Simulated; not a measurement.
# Pd4In4Eu3Bi, r2SCAN: a self-consistent calculation at fixed positions

Program: an electronic-structure code (development build), plane waves with its own PAW datasets. The cell is a crystal's, with a point defect. It was generated, and needn't be a real material.

## Input

Lengths are in Å, energies in eV and positions fractional. Keys for the starting density, mixing and convergence are left out.

```yaml
crystal:
  lattice:
    - [7.71452, -0.044733, 0.019976]
    - [-0.026718, 4.568635, 0.0208]
    - [0.022795, 0.039741, 8.668452]
  atoms:
    - { symbol: Pd, position: [0.133059, 0.241445, 0.056226] }
    - { symbol: Pd, position: [0.324373, 0.742046, 0.52083] }
    - { symbol: Pd, position: [0.650252, 0.248773, 0.445219] }
    - { symbol: Pd, position: [0.857553, 0.789491, 0.936852] }
    - { symbol: In, position: [0.267306, 0.221639, 0.392772] }
    - { symbol: In, position: [0.234284, 0.786299, 0.866745] }
    - { symbol: In, position: [0.785868, 0.223549, 0.132457] }
    - { symbol: In, position: [0.687233, 0.735938, 0.632148] }
    - { symbol: Eu, position: [0.00052, 0.272539, 0.671535] }
    - { symbol: Bi, position: [0.483852, 0.74864, 0.167948] }
    - { symbol: Eu, position: [0.525124, 0.266249, 0.837] }
    - { symbol: Eu, position: [0.937449, 0.784341, 0.310218] }
kpoints:
  mp_grid: { grid: [3, 4, 2], shift: [0.0, 0.5, 0.0] }
magnetization:
  spin_polarized: false
scf:
  occupations: { method: fermi_dirac }
  lower_state_search: standard
hamiltonian:
  pseudopotentials: { kind: paw }
  xc: r2scan
basis:
  ecutwfc: 500
```

## Result

- Free energy: -89124.8784 eV per cell, -7427.0732 eV per atom (its zero depends on the PAW datasets)
- Energy extrapolated to zero smearing: -89124.6034 eV per cell
- Valence electrons: 190
- k-points at the start of the run: 12
- Spin: not polarised

Electrons near each atom are the smooth valence density's integral over a sphere (radii in Å: Pd 1.40, In 1.40, Eu 1.40, Bi 1.40). The spheres may overlap, only waves up to 11 Å⁻¹ are summed, and the values aren't ionic charges.

| Atom | Electrons |
|---|---|
| Pd 1 | 17.15 |
| Pd 2 | 17.26 |
| Pd 3 | 17.18 |
| Pd 4 | 17.18 |
| In 5 | 11.55 |
| In 6 | 11.48 |
| In 7 | 11.61 |
| In 8 | 11.55 |
| Eu 9 | 14.65 |
| Bi 10 | 12.75 |
| Eu 11 | 14.69 |
| Eu 12 | 14.70 |

Long-wave Fourier components of the smooth valence density, as its integral over the cell times exp(-iG·r), in electrons:

| h k l | d, Å | Re | Im |
|---|---|---|---|
| 0 0 1 | 8.668 | -0.85 | -0.80 |
| 1 0 0 | 7.714 | 3.28 | 4.99 |
| 1 0 1 | 5.778 | 17.7 | 0.51 |
| 1 0 -1 | 5.747 | 15.4 | 4.37 |
| 0 1 0 | 4.568 | 8.20 | -2.21 |
| 0 0 2 | 4.334 | 18.8 | 6.18 |
| 0 1 1 | 4.057 | 2.57 | -5.45 |
| 0 1 -1 | 4.026 | 8.29 | 4.78 |
| 1 -1 0 | 3.951 | 3.96 | 2.93 |
| 1 1 0 | 3.911 | 7.11 | -1.64 |
| 2 0 0 | 3.857 | -9.03 | 1.93 |
| 1 0 2 | 3.787 | 1.76 | -15.5 |
| 1 0 -2 | 3.770 | -8.05 | -3.74 |
| 1 -1 -1 | 3.602 | 14.8 | 4.09 |

This state isn't known to be the ground state.
